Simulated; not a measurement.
# CdSnNa2S4, r2SCANh: a self-consistent calculation at fixed positions

Program: an electronic-structure code (development build), plane waves with its own PAW datasets. The cell matches entry 7011307 of the Crystallography Open Database, at 0.973 times its volume per atom.

## Input

Lengths are in Å, energies in eV and positions fractional. Keys for the starting density, mixing and convergence are left out.

```yaml
crystal:
  lattice:
    - [4.598165, 4.667023, 0.0]
    - [4.598165, -4.667023, 0.0]
    - [4.605199, 0.0, -4.632614]
  atoms:
    - { symbol: Cd, position: [0.0054, 0.9946, 0.5] }
    - { symbol: Sn, position: [0.25505, 0.74495, 0.0] }
    - { symbol: Na, position: [0.7966, 0.2034, 0.0] }
    - { symbol: Na, position: [0.5373, 0.4627, 0.5] }
    - { symbol: S, position: [0.6156, 0.8502, 0.9741] }
    - { symbol: S, position: [0.1498, 0.3844, 0.0259] }
    - { symbol: S, position: [0.3335, 0.0803, 0.5618] }
    - { symbol: S, position: [0.9197, 0.6665, 0.4382] }
kpoints:
  mp_grid: { grid: [2, 2, 2], shift: [0, 0, 0] }
magnetization:
  spin_polarized: false
scf:
  occupations: { method: fermi_dirac }
hamiltonian:
  pseudopotentials: { kind: paw }
  xc: r2scanh
basis:
  ecutwfc: 500
```

## Result

The hybrid ran on the mesh above. Its free energy and density were then corrected to a 4×4×4 mesh, by adding the change that an r2SCAN run showed between the two meshes.

- Free energy: -20914.0166 eV per cell, -2614.2521 eV per atom (its zero depends on the PAW datasets)
- Valence electrons: 76
- k-points at the start of the run: 6
- Spin: not polarised

Electrons near each atom are the smooth valence density's integral over a sphere (radii in Å: Cd 1.40, Sn 1.40, Na 1.40, S 1.32). The spheres may overlap, only waves up to 11 Å⁻¹ are summed, and the values aren't ionic charges.

| Atom | Electrons |
|---|---|
| Cd 1 | 18.82 |
| Sn 2 | 12.46 |
| Na 3 | 8.22 |
| Na 4 | 8.36 |
| S 5 | 5.43 |
| S 6 | 5.43 |
| S 7 | 5.43 |
| S 8 | 5.43 |

Long-wave Fourier components of the smooth valence density, as its integral over the cell times exp(-iG·r), in electrons:

| h k l | d, Å | Re | Im |
|---|---|---|---|
| 0 1 1 | 5.352 | -8.75 | 7.48 |
| 1 0 1 | 5.352 | -8.75 | -7.48 |
| 0 1 0 | 5.346 | 12.5 | 4.98 |
| 1 0 0 | 5.346 | 12.5 | -4.98 |
| 1 -1 0 | 4.667 | 7.01 | 0.28 |
| 0 0 1 | 4.633 | -5.48 | 0.00 |
| 1 1 1 | 4.598 | -5.51 | 0.00 |
| 1 -1 1 | 3.288 | -34.0 | 20.3 |
| 1 -1 -1 | 3.288 | -34.0 | 20.3 |
| 0 2 1 | 3.276 | -35.3 | 3.38 |
| 2 0 1 | 3.276 | -35.3 | -3.38 |
| 1 1 2 | 3.266 | 25.3 | 0.00 |
| 1 1 0 | 3.261 | 25.3 | 0.00 |
| 1 -2 -1 | 2.809 | -11.7 | -0.92 |

This state isn't known to be the ground state.
